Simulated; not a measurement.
# AuO2Eu2, PBE: a self-consistent calculation at fixed positions

Program: an electronic-structure code (development build), plane waves with its own PAW datasets. The cell is a crystal's, with a point defect. It was generated, and needn't be a real material.

## Input

Lengths are in Å, energies in eV and positions fractional. Keys for the starting density, mixing and convergence are left out.

```yaml
crystal:
  lattice:
    - [-0.022197, 3.778607, 0.009184]
    - [3.816247, -0.022197, 0.018907]
    - [1.867113, 1.863677, -5.920582]
  atoms:
    - { symbol: Au, position: [0.971684, 0.012588, 0.004352] }
    - { symbol: O, position: [0.206058, 0.736645, 0.496742] }
    - { symbol: O, position: [0.741395, 0.228517, 0.515967] }
    - { symbol: Eu, position: [0.363014, 0.368474, 0.312137], spin: 7.0 }
    - { symbol: Eu, position: [0.639404, 0.661068, 0.684297], spin: 7.0 }
kpoints:
  mp_grid: { grid: [5, 5, 3], shift: [0.5, 0.0, 0.0] }
magnetization:
  spin_polarized: true
scf:
  occupations: { method: fermi_dirac }
hamiltonian:
  pseudopotentials: { kind: paw }
  xc: pbe
basis:
  ecutwfc: 420
```

## Result

- Free energy: -31822.5242 eV per cell, -6364.5048 eV per atom (its zero depends on the PAW datasets)
- Energy extrapolated to zero smearing: -31822.4036 eV per cell
- Valence electrons: 65
- k-points at the start of the run: 38
- Spin: collinear
- Total spin moment of the cell: about 13.0 μB

Electrons near each atom are the smooth valence density's integral over a sphere (radii in Å: Au 1.40, O 0.95, Eu 1.40). The spheres may overlap, only waves up to 11 Å⁻¹ are summed, and the values aren't ionic charges. The spin moments are the program's own, from other spheres that don't overlap.

| Atom | Electrons | Spin moment, μB |
|---|---|---|
| Au 1 | 17.83 | 0.04 |
| O 2 | 5.81 | -0.08 |
| O 3 | 5.80 | -0.08 |
| Eu 4 | 15.11 | 6.03 |
| Eu 5 | 15.18 | 6.00 |

Long-wave Fourier components of the smooth valence density, as its integral over the cell times exp(-iG·r), in electrons:

| h k l | d, Å | Re | Im |
|---|---|---|---|
| 0 0 1 | 5.934 | -5.80 | -0.13 |
| 0 1 0 | 3.643 | 0.23 | 0.21 |
| 0 1 1 | 3.622 | 2.77 | -0.52 |
| 1 0 0 | 3.606 | -0.07 | 2.70 |
| 1 0 1 | 3.595 | 1.60 | 1.78 |
| 0 0 2 | 2.967 | 7.18 | -1.67 |
| 0 1 -1 | 2.760 | 27.4 | -2.45 |
| 1 0 -1 | 2.739 | 27.1 | 1.82 |
| 0 1 2 | 2.733 | 27.4 | -2.69 |
| 1 0 2 | 2.726 | 30.3 | 1.76 |
| 1 -1 0 | 2.701 | 19.3 | 3.71 |
| 1 1 1 | 2.669 | 19.3 | -2.67 |
| 1 -1 1 | 2.462 | 10.1 | 1.62 |
| 1 -1 -1 | 2.455 | 11.5 | 3.01 |

This state isn't known to be the ground state.
